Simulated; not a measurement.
# La4CuLiO8, revPBE: a self-consistent calculation at fixed positions

Program: an electronic-structure code (development build), plane waves with its own PAW datasets. The cell is a slab in vacuum. It was generated, and needn't be a real material.

## Input

Lengths are in Å, energies in eV and positions fractional. Keys for the starting density, mixing and convergence are left out.

```yaml
crystal:
  lattice:
    - [5.354016, 0.0, 0.0]
    - [-0.352973, -5.001657, 0.0]
    - [0.0, 0.0, 22.87467478]
  atoms:
    - { symbol: La, position: [0.656922, 0.996432, 0.3725956] }
    - { symbol: La, position: [0.636774, 0.02107, 0.52571221] }
    - { symbol: La, position: [0.158497, 0.501171, 0.37158998] }
    - { symbol: La, position: [0.133885, 0.531352, 0.52703886] }
    - { symbol: Cu, position: [0.152906, 0.028218, 0.44854408] }
    - { symbol: Li, position: [0.654383, 0.519893, 0.4497827] }
    - { symbol: O, position: [0.909139, 0.774305, 0.45053786] }
    - { symbol: O, position: [0.384085, 0.257956, 0.44914745] }
    - { symbol: O, position: [0.391001, 0.77097, 0.44840671] }
    - { symbol: O, position: [0.923913, 0.270051, 0.44845453] }
    - { symbol: O, position: [0.143311, 0.034547, 0.55095121] }
    - { symbol: O, position: [0.622462, 0.040913, 0.62722757] }
    - { symbol: O, position: [0.64325, 0.527095, 0.55050723] }
    - { symbol: O, position: [0.135129, 0.552405, 0.62841002] }
kpoints:
  mp_grid: { grid: [4, 4, 1], shift: [0.5, 0.5, 0.0] }
magnetization:
  spin_polarized: false
scf:
  occupations: { method: fermi_dirac, width: 0.0122 }
  lower_state_search: "off"
hamiltonian:
  pseudopotentials: { kind: paw }
  xc: revpbe
efield:
  axis: 3
  dipole_correction: true
basis:
  ecutwfc: 420
```

## Result

- Free energy: -36409.3593 eV per cell, -2600.6685 eV per atom (its zero depends on the PAW datasets)
- Energy extrapolated to zero smearing: -36409.3503 eV per cell
- Valence electrons: 114
- k-points at the start of the run: 8
- Spin: not polarised

Electrons near each atom are the smooth valence density's integral over a sphere (radii in Å: La 1.40, Cu 1.40, Li 1.40, O 0.95). The spheres may overlap, only waves up to 11 Å⁻¹ are summed, and the values aren't ionic charges.

| Atom | Electrons |
|---|---|
| La 1 | 8.25 |
| La 2 | 8.29 |
| La 3 | 8.27 |
| La 4 | 8.31 |
| Cu 5 | 21.01 |
| Li 6 | 4.30 |
| O 7 | 5.77 |
| O 8 | 5.86 |
| O 9 | 5.74 |
| O 10 | 5.77 |
| O 11 | 5.50 |
| O 12 | 5.22 |
| O 13 | 5.50 |
| O 14 | 5.22 |

Long-wave Fourier components of the smooth valence density, as the integral over the cell of the density times exp(-iG·r), in electrons:

| h k l | d, Å | Re | Im |
|---|---|---|---|
| 0 0 1 | 22.875 | -99.2 | -13.8 |
| 0 0 2 | 11.437 | 63.4 | 21.6 |
| 0 0 3 | 7.625 | -25.5 | -22.5 |
| 0 0 4 | 5.719 | 0.79 | 19.9 |
| 1 0 0 | 5.341 | 9.29 | -13.9 |
| 1 0 1 | 5.201 | -13.0 | 9.83 |
| 1 0 -1 | 5.201 | -4.69 | 16.1 |
| 0 1 0 | 5.002 | 14.9 | -1.94 |
| 0 1 1 | 4.886 | -15.2 | -2.70 |
| 0 1 -1 | 4.886 | -13.1 | 6.61 |
| 1 0 2 | 4.839 | 15.3 | -4.62 |
| 1 0 -2 | 4.839 | -0.32 | -16.1 |
| 0 1 2 | 4.583 | 13.7 | 6.86 |
| 0 1 -2 | 4.583 | 9.93 | -10.7 |

This state isn't known to be the ground state.
